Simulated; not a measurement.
# Ge2Si2Li2, PBEsol: a self-consistent calculation at fixed positions

Program: an electronic-structure code (development build), plane waves with its own PAW datasets. The cell is a known structure type with other elements put in, at an estimated volume. It was generated, and needn't be a real material.

## Input

Lengths are in Å, energies in eV and positions fractional. Keys for the starting density, mixing and convergence are left out.

```yaml
crystal:
  lattice:
    - [4.09881, 0.0, 0.0]
    - [-2.049405, 3.549678, 0.0]
    - [0.0, 0.0, 6.659217]
  atoms:
    - { symbol: Ge, position: [0.3333, 0.6667, 0.059] }
    - { symbol: Ge, position: [0.6666, 0.3333, 0.559] }
    - { symbol: Si, position: [0.3333, 0.6667, 0.444] }
    - { symbol: Si, position: [0.6666, 0.3333, 0.944] }
    - { symbol: Li, position: [0.0, 0.0, 0.247] }
    - { symbol: Li, position: [0.0, 0.0, 0.747] }
kpoints:
  mp_grid: { grid: [5, 5, 3], shift: [0.0, 0.0, 0.0] }
magnetization:
  spin_polarized: false
scf:
  occupations: { method: fermi_dirac }
  lower_state_search: "off"
hamiltonian:
  pseudopotentials: { kind: paw }
  xc: pbesol
basis:
  ecutwfc: 420
```

## Result

- Free energy: -10156.1171 eV per cell, -1692.6862 eV per atom (its zero depends on the PAW datasets)
- Energy extrapolated to zero smearing: -10156.0816 eV per cell
- Valence electrons: 42
- k-points at the start of the run: 24
- Spin: not polarised

Electrons near each atom are the smooth valence density's integral over a sphere (radii in Å: Ge 1.40, Si 1.40, Li 1.40). The spheres may overlap, only waves up to 11 Å⁻¹ are summed, and the values aren't ionic charges.

| Atom | Electrons |
|---|---|
| Ge 1 | 13.10 |
| Ge 2 | 13.10 |
| Si 3 | 3.37 |
| Si 4 | 3.37 |
| Li 5 | 2.87 |
| Li 6 | 2.87 |

Long-wave Fourier components of the smooth valence density, as its integral over the cell times exp(-iG·r), in electrons:

| h k l | d, Å | Re | Im |
|---|---|---|---|
| 0 1 0 | 3.550 | -8.12 | 0.00 |
| 1 0 0 | 3.550 | -8.13 | 0.00 |
| 1 -1 0 | 3.550 | -8.13 | 0.00 |
| 0 0 2 | 3.330 | 13.3 | -12.2 |
| 0 1 1 | 3.132 | 6.93 | 14.1 |
| 0 1 -1 | 3.132 | -6.93 | 14.1 |
| 1 0 1 | 3.132 | -6.93 | -14.1 |
| 1 0 -1 | 3.132 | 6.94 | -14.1 |
| 1 -1 1 | 3.132 | 6.93 | 14.1 |
| 1 -1 -1 | 3.132 | -6.94 | 14.1 |
| 0 1 2 | 2.429 | -9.78 | 5.30 |
| 0 1 -2 | 2.429 | -9.78 | -5.30 |
| 1 0 2 | 2.429 | -9.79 | 5.30 |
| 1 0 -2 | 2.429 | -9.79 | -5.30 |

This state isn't known to be the ground state.
